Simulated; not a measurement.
# Re2Ga2Ge2, a composed functional: a self-consistent calculation at fixed positions

Program: an electronic-structure code (development build), plane waves with its own PAW datasets. The cell is a known structure type with other elements put in, then strained and with its atoms displaced. It was generated, and needn't be a real material.

## Input

Lengths are in Å, energies in eV and positions fractional. Keys for the starting density, mixing and convergence are left out.

```yaml
crystal:
  lattice:
    - [3.163935, 0.038565, 0.045113]
    - [0.038565, 3.281726, -0.034258]
    - [0.11375, -0.086379, 8.263216]
  atoms:
    - { symbol: Re, position: [0.826289, 0.702438, 0.754489] }
    - { symbol: Re, position: [0.281013, 0.182078, 0.26331] }
    - { symbol: Ga, position: [0.225351, 0.189881, 0.935645] }
    - { symbol: Ga, position: [0.665158, 0.814699, 0.094865] }
    - { symbol: Ge, position: [0.798798, 0.697023, 0.434452] }
    - { symbol: Ge, position: [0.228467, 0.314561, 0.569886] }
kpoints:
  mp_grid: { grid: [6, 6, 2], shift: [0.0, 0.0, 0.5] }
magnetization:
  spin_polarized: false
scf:
  occupations: { method: fermi_dirac, width: 0.0633 }
  lower_state_search: "off"
hamiltonian:
  pseudopotentials: { kind: paw }
  xc: { exchange: r2scan, correlation: pbe }
basis:
  ecutwfc: 500
```

## Result

- Free energy: -37937.8599 eV per cell, -6322.9766 eV per atom (its zero depends on the PAW datasets)
- Energy extrapolated to zero smearing: -37937.8561 eV per cell
- Valence electrons: 84
- k-points at the start of the run: 36
- Spin: not polarised

Electrons near each atom are the smooth valence density's integral over a sphere (radii in Å: Re 1.40, Ga 1.40, Ge 1.40). The spheres may overlap, only waves up to 11 Å⁻¹ are summed, and the values aren't ionic charges.

| Atom | Electrons |
|---|---|
| Re 1 | 13.77 |
| Re 2 | 14.03 |
| Ga 3 | 12.51 |
| Ga 4 | 12.85 |
| Ge 5 | 13.64 |
| Ge 6 | 13.76 |

Long-wave Fourier components of the smooth valence density, as its integral over the cell times exp(-iG·r), in electrons:

| h k l | d, Å | Re | Im |
|---|---|---|---|
| 0 0 1 | 8.259 | -3.31 | -1.67 |
| 0 0 2 | 4.130 | 4.47 | -0.15 |
| 0 1 0 | 3.280 | 1.09 | 0.56 |
| 1 0 0 | 3.162 | 3.42 | -2.44 |
| 0 1 -1 | 3.071 | 12.4 | 6.83 |
| 0 1 1 | 3.027 | 12.1 | -7.41 |
| 1 0 1 | 2.982 | -5.84 | 7.31 |
| 1 0 -1 | 2.926 | -6.58 | -8.55 |
| 0 0 3 | 2.753 | -2.91 | -0.33 |
| 0 1 -2 | 2.596 | -2.69 | -2.47 |
| 1 0 2 | 2.546 | 0.55 | 3.54 |
| 0 1 2 | 2.542 | -0.62 | -2.29 |
| 1 0 -2 | 2.477 | -0.37 | -8.00 |
| 1 1 0 | 2.305 | -41.7 | -3.23 |

This state isn't known to be the ground state.
